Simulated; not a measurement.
# TmO6Cr3, r2SCAN: a self-consistent calculation at fixed positions

Program: an electronic-structure code (development build), plane waves with its own PAW datasets. The system is an isolated atom, molecule or cluster in a periodic box.

## Input

Lengths are in Å, energies in eV and positions fractional. Keys for the starting density, mixing and convergence are left out.

```yaml
crystal:
  lattice:
    - [18.412987, 0.0, 0.0]
    - [0.0, 16.372978, 0.0]
    - [0.0, 0.0, 14.143904]
  atoms:
    - { symbol: Tm, position: [0.45134606, 0.55889591, 0.458182362], spin: 2 }
    - { symbol: O, position: [0.569863998, 0.555653724, 0.452314364] }
    - { symbol: Cr, position: [0.656509874, 0.568903454, 0.501538622], spin: 3 }
    - { symbol: O, position: [0.445051574, 0.423953794, 0.487929911] }
    - { symbol: O, position: [0.446076019, 0.673528745, 0.377923004] }
    - { symbol: Cr, position: [0.431417677, 0.326471255, 0.449897735], spin: 3 }
    - { symbol: O, position: [0.670620271, 0.668440131, 0.534619335] }
    - { symbol: O, position: [0.343857297, 0.577519567, 0.526934857] }
    - { symbol: Cr, position: [0.290300895, 0.609032254, 0.622076996], spin: 3 }
    - { symbol: O, position: [0.709699105, 0.541849482, 0.409191816] }
kpoints:
  mp_grid: { grid: [1, 1, 1], shift: [0.0, 0.0, 0.0] }
magnetization:
  spin_polarized: true
scf:
  occupations: { method: fermi_dirac }
hamiltonian:
  pseudopotentials: { kind: paw }
  xc: r2scan
total_charge: 1
basis:
  ecutwfc: 500
```

## Result

- Free energy: -26467.5258 eV per cell, -2646.7526 eV per atom (its zero depends on the PAW datasets)
- Energy extrapolated to zero smearing: -26467.4380 eV per cell
- Valence electrons: 100
- k-points at the start of the run: 1
- Spin: collinear
- Total spin moment of the cell: about 4.6 μB

Electrons near each atom are the smooth valence density's integral over a sphere (radii in Å: Tm 1.40, O 0.95, Cr 1.40). The spheres may overlap, only waves up to 11 Å⁻¹ are summed, and the values aren't ionic charges. The spin moments are the program's own, from other spheres that don't overlap.

| Atom | Electrons | Spin moment, μB |
|---|---|---|
| Tm 1 | 20.76 | -1.82 |
| O 2 | 5.67 | 0.01 |
| Cr 3 | 14.85 | -0.80 |
| O 4 | 5.68 | -0.23 |
| O 5 | 5.33 | -1.02 |
| Cr 6 | 13.40 | 2.62 |
| O 7 | 5.50 | 0.19 |
| O 8 | 5.66 | -0.24 |
| Cr 9 | 13.26 | 2.74 |
| O 10 | 5.51 | 0.19 |

Long-wave Fourier components of the smooth valence density, as its integral over the cell times exp(-iG·r), in electrons:

| h k l | d, Å | Re | Im |
|---|---|---|---|
| 1 0 0 | 18.413 | -69.0 | -9.21 |
| 0 1 0 | 16.373 | -77.5 | 24.8 |
| 0 0 1 | 14.144 | -89.9 | -8.12 |
| 1 1 0 | 12.235 | 49.9 | -5.93 |
| 1 -1 0 | 12.235 | 55.8 | 16.2 |
| 1 0 1 | 11.217 | 70.7 | 17.9 |
| 1 0 -1 | 11.217 | 56.0 | -6.64 |
| 0 1 1 | 10.703 | 66.5 | -14.6 |
| 0 1 -1 | 10.703 | 73.9 | -26.1 |
| 1 1 1 | 9.254 | -52.1 | 3.07 |
| 1 1 -1 | 9.254 | -36.0 | 9.07 |
| 1 -1 1 | 9.254 | -60.9 | -25.7 |
| 1 -1 -1 | 9.254 | -47.2 | 2.21 |
| 2 0 0 | 9.207 | 12.1 | 17.1 |

This state isn't known to be the ground state.
